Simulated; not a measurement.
# Mn2S2Re, a composed functional: a self-consistent calculation at fixed positions

Program: an electronic-structure code (development build), plane waves with its own PAW datasets. The cell is a crystal's, with a point defect. It was generated, and needn't be a real material.

## Input

Lengths are in Å, energies in eV and positions fractional. Keys for the starting density, mixing and convergence are left out.

```yaml
crystal:
  lattice:
    - [-3.048311, -0.002402, 3.067388]
    - [3.034513, 0.008449, 3.053589]
    - [0.010852, 6.114532, 0.006047]
  atoms:
    - { symbol: Mn, position: [0.002296, 0.914207, 0.010455] }
    - { symbol: Mn, position: [0.578765, 0.493242, 0.476721] }
    - { symbol: S, position: [0.970741, 0.500244, 0.325906] }
    - { symbol: S, position: [0.499005, 0.01552, 0.77598] }
    - { symbol: Re, position: [0.02749, 0.907178, 0.555767] }
kpoints:
  mp_grid: { grid: [4, 4, 3], shift: [0.0, 0.0, 0.5] }
magnetization:
  spin_polarized: false
scf:
  occupations: { method: fermi_dirac }
  lower_state_search: "off"
hamiltonian:
  pseudopotentials: { kind: paw }
  xc: { exchange: r2scan, correlation: pbe }
basis:
  ecutwfc: 500
```

## Result

- Free energy: -20489.3877 eV per cell, -4097.8775 eV per atom (its zero depends on the PAW datasets)
- Energy extrapolated to zero smearing: -20489.2529 eV per cell
- Valence electrons: 57
- k-points at the start of the run: 26
- Spin: not polarised

Electrons near each atom are the smooth valence density's integral over a sphere (radii in Å: Mn 1.40, S 1.32, Re 1.40). The spheres may overlap, only waves up to 11 Å⁻¹ are summed, and the values aren't ionic charges.

| Atom | Electrons |
|---|---|
| Mn 1 | 13.89 |
| Mn 2 | 14.65 |
| S 3 | 5.88 |
| S 4 | 5.28 |
| Re 5 | 13.48 |

Long-wave Fourier components of the smooth valence density, as its integral over the cell times exp(-iG·r), in electrons:

| h k l | d, Å | Re | Im |
|---|---|---|---|
| 0 0 1 | 6.114 | -13.4 | 2.06 |
| 1 0 0 | 4.324 | 12.2 | 4.60 |
| 0 1 0 | 4.305 | 7.25 | 11.5 |
| 1 0 -1 | 3.533 | 8.31 | -2.27 |
| 1 0 1 | 3.529 | 12.1 | -6.37 |
| 0 1 1 | 3.526 | 14.2 | 11.0 |
| 0 1 -1 | 3.514 | 16.6 | -8.58 |
| 1 1 0 | 3.061 | 20.8 | 3.76 |
| 0 0 2 | 3.057 | 22.7 | -0.53 |
| 1 -1 0 | 3.041 | 18.7 | -17.5 |
| 1 1 1 | 2.739 | -7.83 | 6.98 |
| 1 1 -1 | 2.735 | -4.04 | 6.39 |
| 1 -1 -1 | 2.727 | -4.80 | 4.92 |
| 1 -1 1 | 2.719 | -3.72 | 4.63 |

This state isn't known to be the ground state.
